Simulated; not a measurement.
# CdRb2Se2O6, PBE: a self-consistent calculation at fixed positions

Program: an electronic-structure code (development build), plane waves with its own PAW datasets. The cell is disordered. It was generated, and needn't be a real material.

## Input

Lengths are in Å, energies in eV and positions fractional. Keys for the starting density, mixing and convergence are left out.

```yaml
crystal:
  lattice:
    - [6.544888, 0.488563, -0.21565]
    - [-0.771579, 6.218066, 0.766473]
    - [-0.766183, 1.291221, 5.366564]
  atoms:
    - { symbol: Cd, position: [0.057694, 0.411236, 0.770424] }
    - { symbol: Rb, position: [0.99895, 0.973202, 0.381134] }
    - { symbol: Rb, position: [0.582951, 0.068166, 0.76511] }
    - { symbol: Se, position: [0.327654, 0.376427, 0.215136] }
    - { symbol: Se, position: [0.976698, 0.553077, 0.178141] }
    - { symbol: O, position: [0.666877, 0.423982, 0.282655] }
    - { symbol: O, position: [0.737213, 0.427398, 0.940173] }
    - { symbol: O, position: [0.444093, 0.538074, 0.509219] }
    - { symbol: O, position: [0.287834, 0.733282, 0.201064] }
    - { symbol: O, position: [0.727788, 0.592946, 0.581005] }
    - { symbol: O, position: [0.502091, 0.592619, 0.910954] }
kpoints:
  mp_grid: { grid: [3, 3, 4], shift: [0.5, 0.5, 0.5] }
magnetization:
  spin_polarized: false
scf:
  occupations: { method: fermi_dirac }
  lower_state_search: "off"
hamiltonian:
  pseudopotentials: { kind: paw }
  xc: pbe
basis:
  ecutwfc: 420
```

## Result

- Free energy: -29112.2442 eV per cell, -2646.5677 eV per atom (its zero depends on the PAW datasets)
- Energy extrapolated to zero smearing: -29112.1229 eV per cell
- Valence electrons: 106
- k-points at the start of the run: 18
- Spin: not polarised

Electrons near each atom are the smooth valence density's integral over a sphere (radii in Å: Cd 1.40, Rb 1.40, Se 1.40, O 0.95). The spheres may overlap, only waves up to 11 Å⁻¹ are summed, and the values aren't ionic charges.

| Atom | Electrons |
|---|---|
| Cd 1 | 18.66 |
| Rb 2 | 7.48 |
| Rb 3 | 7.47 |
| Se 4 | 14.88 |
| Se 5 | 14.90 |
| O 6 | 5.39 |
| O 7 | 5.35 |
| O 8 | 5.28 |
| O 9 | 5.37 |
| O 10 | 5.32 |
| O 11 | 5.32 |

Long-wave Fourier components of the smooth valence density, as its integral over the cell times exp(-iG·r), in electrons:

| h k l | d, Å | Re | Im |
|---|---|---|---|
| 1 0 0 | 6.491 | 9.01 | -4.65 |
| 0 1 0 | 5.884 | -50.5 | -8.35 |
| 0 0 1 | 5.142 | 6.96 | -9.31 |
| 0 1 1 | 4.823 | -4.32 | 2.96 |
| 1 1 0 | 4.365 | -10.8 | 2.48 |
| 1 -1 0 | 4.354 | -3.65 | 4.00 |
| 1 0 -1 | 4.342 | 13.6 | -2.94 |
| 1 -1 -1 | 4.140 | 1.80 | 13.5 |
| 1 0 1 | 3.777 | -8.30 | -1.86 |
| 1 1 1 | 3.648 | 5.83 | -13.1 |
| 0 1 -1 | 3.326 | -15.5 | -8.42 |
| 2 0 0 | 3.245 | 14.7 | -1.73 |
| 1 1 -1 | 3.079 | -20.6 | 12.0 |
| 0 2 1 | 3.072 | 0.72 | 6.68 |

This state isn't known to be the ground state.
